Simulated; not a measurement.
# Te4Cu2Al2YI2Ge2, a composed functional: a self-consistent calculation at fixed positions

Program: an electronic-structure code (development build), plane waves with its own PAW datasets. The cell is a stack of two films. It was generated, and needn't be a real material.

## Input

Lengths are in Å, energies in eV and positions fractional. Keys for the starting density, mixing and convergence are left out.

```yaml
crystal:
  lattice:
    - [5.544597, 0.004451, -0.050701]
    - [2.766995, -6.588783, 0.024552]
    - [-0.099602, -0.082276, 10.840651]
  atoms:
    - { symbol: Te, position: [0.336701, 0.46531, 0.03456] }
    - { symbol: Te, position: [0.4818, 0.279179, 0.456169] }
    - { symbol: Te, position: [0.760887, 0.666558, 0.309522] }
    - { symbol: Te, position: [0.034645, 0.072973, 0.170183] }
    - { symbol: Cu, position: [0.853508, 0.996473, 0.367407] }
    - { symbol: Cu, position: [0.576638, 0.562431, 0.51011] }
    - { symbol: Al, position: [0.47558, 0.777655, 0.098248] }
    - { symbol: Al, position: [0.176018, 0.363101, 0.254799] }
    - { symbol: "Y", position: [0.533355, 0.119241, 0.91201] }
    - { symbol: I, position: [0.240456, 0.696381, 0.815411] }
    - { symbol: I, position: [0.657037, 0.865263, 0.633576] }
    - { symbol: Ge, position: [0.051842, 0.054894, 0.689688] }
    - { symbol: Ge, position: [0.891623, 0.443216, 0.771181] }
kpoints:
  mp_grid: { grid: [4, 3, 2], shift: [0.5, 0.5, 0.5] }
magnetization:
  spin_polarized: false
scf:
  occupations: { method: fermi_dirac, width: 0.1222 }
  lower_state_search: "off"
hamiltonian:
  pseudopotentials: { kind: paw }
  xc: { exchange: pbe, correlation: vwn5 }
basis:
  ecutwfc: 420
```

## Result

- Free energy: -70278.7270 eV per cell, -5406.0559 eV per atom (its zero depends on the PAW datasets)
- Energy extrapolated to zero smearing: -70278.5646 eV per cell
- Valence electrons: 181
- k-points at the start of the run: 12
- Spin: not polarised

Electrons near each atom are the smooth valence density's integral over a sphere (radii in Å: Te 1.40, Cu 1.40, Al 1.40, Y 1.40, I 1.40, Ge 1.40). The spheres may overlap, only waves up to 11 Å⁻¹ are summed, and the values aren't ionic charges.

| Atom | Electrons |
|---|---|
| Te 1 | 14.39 |
| Te 2 | 14.29 |
| Te 3 | 14.30 |
| Te 4 | 14.26 |
| Cu 5 | 18.48 |
| Cu 6 | 18.48 |
| Al 7 | 1.98 |
| Al 8 | 2.08 |
| Y 9 | 8.84 |
| I 10 | 15.20 |
| I 11 | 15.16 |
| Ge 12 | 12.65 |
| Ge 13 | 12.52 |

Long-wave Fourier components of the smooth valence density, as its integral over the cell times exp(-iG·r), in electrons:

| h k l | d, Å | Re | Im |
|---|---|---|---|
| 0 0 1 | 10.838 | -25.9 | 6.46 |
| 0 1 0 | 6.590 | 1.23 | 7.23 |
| 0 1 1 | 5.669 | -14.8 | -16.7 |
| 0 1 -1 | 5.594 | 1.96 | 0.25 |
| 0 0 2 | 5.419 | -7.17 | 11.1 |
| 1 0 0 | 5.113 | -5.75 | 20.5 |
| 1 1 0 | 5.108 | 20.7 | 6.90 |
| 1 0 -1 | 4.665 | 0.12 | -36.6 |
| 1 1 -1 | 4.640 | -11.4 | 10.3 |
| 1 1 1 | 4.601 | 12.1 | 5.01 |
| 1 0 1 | 4.584 | 27.9 | -45.0 |
| 0 1 2 | 4.217 | -24.2 | -22.7 |
| 0 1 -2 | 4.155 | -21.3 | -6.03 |
| 1 0 -2 | 3.762 | -43.6 | -2.97 |

This state isn't known to be the ground state.
